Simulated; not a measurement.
# ZnTmSnAu, PBE: a self-consistent calculation at fixed positions

Program: an electronic-structure code (development build), plane waves with its own PAW datasets. The cell is a known structure type with other elements put in, then strained and with its atoms displaced. It was generated, and needn't be a real material.

## Input

Lengths are in Å, energies in eV and positions fractional. Keys for the starting density, mixing and convergence are left out.

```yaml
crystal:
  lattice:
    - [-0.005135, 3.332087, 3.202089]
    - [3.277865, -0.025484, 3.222438]
    - [3.30511, 3.379681, -0.052729]
  atoms:
    - { symbol: Zn, position: [0.474019, 0.468665, 0.537935] }
    - { symbol: Tm, position: [0.788733, 0.745185, 0.697155] }
    - { symbol: Sn, position: [0.034448, 0.000691, 0.023774] }
    - { symbol: Au, position: [0.274335, 0.238128, 0.248293] }
kpoints:
  mp_grid: { grid: [5, 5, 5], shift: [0.0, 0.5, 0.5] }
magnetization:
  spin_polarized: false
scf:
  occupations: { method: fermi_dirac }
  lower_state_search: "off"
hamiltonian:
  pseudopotentials: { kind: paw }
  xc: pbe
basis:
  ecutwfc: 420
```

## Result

- Free energy: -35404.2163 eV per cell, -8851.0541 eV per atom (its zero depends on the PAW datasets)
- Energy extrapolated to zero smearing: -35404.0621 eV per cell
- Valence electrons: 68
- k-points at the start of the run: 63
- Spin: not polarised

Electrons near each atom are the smooth valence density's integral over a sphere (radii in Å: Zn 1.40, Tm 1.40, Sn 1.40, Au 1.40). The spheres may overlap, only waves up to 11 Å⁻¹ are summed, and the values aren't ionic charges.

| Atom | Electrons |
|---|---|
| Zn 1 | 11.40 |
| Tm 2 | 21.23 |
| Sn 3 | 12.57 |
| Au 4 | 17.97 |

Long-wave Fourier components of the smooth valence density, as its integral over the cell times exp(-iG·r), in electrons:

| h k l | d, Å | Re | Im |
|---|---|---|---|
| 0 0 1 | 3.859 | -5.27 | 3.67 |
| 0 1 0 | 3.816 | 0.98 | 2.03 |
| 1 0 0 | 3.786 | 2.36 | -0.10 |
| 1 1 1 | 3.777 | 2.75 | -8.43 |
| 1 0 1 | 3.368 | -12.2 | -3.58 |
| 0 1 1 | 3.294 | -10.6 | -8.74 |
| 1 1 0 | 3.238 | -11.8 | 5.68 |
| 1 1 2 | 2.362 | 33.8 | 1.34 |
| 0 1 -1 | 2.360 | 34.6 | 0.56 |
| 1 -1 0 | 2.347 | 34.9 | -7.19 |
| 1 0 -1 | 2.321 | 32.5 | -6.24 |
| 2 1 1 | 2.309 | 33.6 | -4.99 |
| 1 2 1 | 2.298 | 34.2 | 1.97 |
| 1 0 2 | 2.038 | 4.26 | -4.33 |

This state isn't known to be the ground state.
